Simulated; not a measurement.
# O2Sr4Mn4Cu4, a composed functional: a self-consistent calculation at fixed positions

Program: an electronic-structure code (development build), plane waves with its own PAW datasets. The cell is a known structure type with other elements put in, then strained and with its atoms displaced. It was generated, and needn't be a real material.

## Input

Lengths are in Å, energies in eV and positions fractional. Keys for the starting density, mixing and convergence are left out.

```yaml
crystal:
  lattice:
    - [2.143373, 3.743227, -0.043752]
    - [-2.111394, 3.724764, -0.019444]
    - [-0.101711, -0.152667, 18.358322]
  atoms:
    - { symbol: O, position: [0.369699, 0.333447, 0.74839] }
    - { symbol: O, position: [0.662351, 0.687432, 0.250155] }
    - { symbol: Sr, position: [0.998661, 0.017833, 0.982146] }
    - { symbol: Sr, position: [0.998131, 0.004107, 0.501231] }
    - { symbol: Mn, position: [0.358981, 0.336109, 0.642972] }
    - { symbol: Mn, position: [0.695542, 0.726163, 0.1541] }
    - { symbol: Mn, position: [0.35617, 0.292607, 0.848702] }
    - { symbol: Mn, position: [0.678324, 0.662279, 0.346004] }
    - { symbol: Cu, position: [0.330015, 0.367616, 0.392204] }
    - { symbol: Cu, position: [0.678967, 0.663724, 0.887045] }
    - { symbol: Cu, position: [0.413841, 0.261564, 0.113425] }
    - { symbol: Cu, position: [0.66587, 0.694045, 0.619239] }
    - { symbol: Sr, position: [0.982883, 0.967245, 0.247714] }
    - { symbol: Sr, position: [0.989799, 0.030073, 0.756931] }
kpoints:
  mp_grid: { grid: [5, 5, 1], shift: [0.5, 0.0, 0.5] }
magnetization:
  spin_polarized: false
scf:
  occupations: { method: fermi_dirac, width: 0.048 }
  lower_state_search: "off"
hamiltonian:
  pseudopotentials: { kind: paw }
  xc: { exchange: b88, correlation: lyp }
basis:
  ecutwfc: 420
```

## Result

- Free energy: -57522.2607 eV per cell, -4108.7329 eV per atom (its zero depends on the PAW datasets)
- Energy extrapolated to zero smearing: -57522.1572 eV per cell
- Valence electrons: 188
- k-points at the start of the run: 13
- Spin: not polarised

Electrons near each atom are the smooth valence density's integral over a sphere (radii in Å: O 0.95, Sr 1.40, Mn 1.40, Cu 1.40). The spheres may overlap, only waves up to 11 Å⁻¹ are summed, and the values aren't ionic charges.

| Atom | Electrons |
|---|---|
| O 1 | 5.72 |
| O 2 | 5.83 |
| Sr 3 | 8.03 |
| Sr 4 | 8.01 |
| Mn 5 | 14.49 |
| Mn 6 | 15.01 |
| Mn 7 | 14.73 |
| Mn 8 | 14.85 |
| Cu 9 | 18.43 |
| Cu 10 | 18.57 |
| Cu 11 | 18.59 |
| Cu 12 | 18.52 |
| Sr 13 | 8.28 |
| Sr 14 | 8.19 |

Long-wave Fourier components of the smooth valence density, as its integral over the cell times exp(-iG·r), in electrons:

| h k l | d, Å | Re | Im |
|---|---|---|---|
| 0 0 1 | 18.355 | -0.12 | 1.38 |
| 0 0 2 | 9.178 | -19.2 | 1.48 |
| 0 0 3 | 6.119 | -2.36 | 4.25 |
| 0 0 4 | 4.589 | -67.7 | 4.75 |
| 1 1 0 | 3.733 | -40.1 | 9.92 |
| 1 0 0 | 3.710 | -42.4 | 10.9 |
| 0 1 0 | 3.683 | -23.7 | 0.71 |
| 0 0 5 | 3.671 | 2.98 | -1.61 |
| 1 1 -1 | 3.671 | -4.92 | -4.20 |
| 1 0 -1 | 3.649 | -9.75 | 6.66 |
| 1 1 1 | 3.647 | -3.50 | 1.02 |
| 1 0 1 | 3.624 | 5.14 | 5.46 |
| 0 1 1 | 3.612 | 18.9 | -5.52 |
| 0 1 -1 | 3.610 | 0.96 | -1.00 |

This state isn't known to be the ground state.
